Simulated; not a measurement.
# Ge2Lu2Pd2, PBE: a self-consistent calculation at fixed positions

Program: an electronic-structure code (development build), plane waves with its own PAW datasets. The cell is a known structure type with other elements put in, then strained and with its atoms displaced. It was generated, and needn't be a real material.

## Input

Lengths are in Å, energies in eV and positions fractional. Keys for the starting density, mixing and convergence are left out.

```yaml
crystal:
  lattice:
    - [4.257764, 0.014299, -0.08593]
    - [-2.116499, 3.6916, 0.01201]
    - [-0.139644, -0.058086, 7.018582]
  atoms:
    - { symbol: Ge, position: [0.346816, 0.671153, 0.311274] }
    - { symbol: Ge, position: [0.66495, 0.337113, 0.784473] }
    - { symbol: Lu, position: [0.017494, 0.006193, 0.976162] }
    - { symbol: Lu, position: [0.979875, 0.981946, 0.472578] }
    - { symbol: Pd, position: [0.324779, 0.684129, 0.69495] }
    - { symbol: Pd, position: [0.677494, 0.351328, 0.183984] }
kpoints:
  mp_grid: { grid: [5, 5, 3], shift: [0.5, 0.5, 0.0] }
magnetization:
  spin_polarized: false
scf:
  occupations: { method: cold, width: 0.2746 }
  lower_state_search: "off"
hamiltonian:
  pseudopotentials: { kind: paw }
  xc: pbe
basis:
  ecutwfc: 420
```

## Result

- Free energy: -52005.0745 eV per cell, -8667.5124 eV per atom (its zero depends on the PAW datasets)
- Energy extrapolated to zero smearing: -52005.0858 eV per cell
- Valence electrons: 114
- k-points at the start of the run: 38
- Spin: not polarised

Electrons near each atom are the smooth valence density's integral over a sphere (radii in Å: Ge 1.40, Lu 1.40, Pd 1.40). The spheres may overlap, only waves up to 11 Å⁻¹ are summed, and the values aren't ionic charges.

| Atom | Electrons |
|---|---|
| Ge 1 | 13.25 |
| Ge 2 | 13.24 |
| Lu 3 | 22.94 |
| Lu 4 | 23.03 |
| Pd 5 | 17.55 |
| Pd 6 | 17.48 |

Long-wave Fourier components of the smooth valence density, as its integral over the cell times exp(-iG·r), in electrons:

| h k l | d, Å | Re | Im |
|---|---|---|---|
| 0 0 1 | 7.014 | -0.94 | 0.54 |
| 0 1 0 | 3.698 | 14.0 | 3.23 |
| 1 0 0 | 3.698 | 14.3 | 0.85 |
| 1 -1 0 | 3.679 | 13.5 | -2.54 |
| 0 0 2 | 3.507 | -0.49 | 5.74 |
| 1 0 -1 | 3.331 | -4.31 | 9.54 |
| 0 1 -1 | 3.294 | 2.19 | -16.9 |
| 1 -1 -1 | 3.294 | 2.81 | -11.6 |
| 0 1 1 | 3.249 | -3.06 | -14.8 |
| 1 -1 1 | 3.223 | -0.57 | -17.4 |
| 1 0 1 | 3.215 | 5.83 | 8.63 |
| 1 0 -2 | 2.601 | 41.2 | -11.3 |
| 1 -1 -2 | 2.572 | 47.7 | -12.3 |
| 0 1 -2 | 2.566 | 46.4 | -11.3 |

This state isn't known to be the ground state.
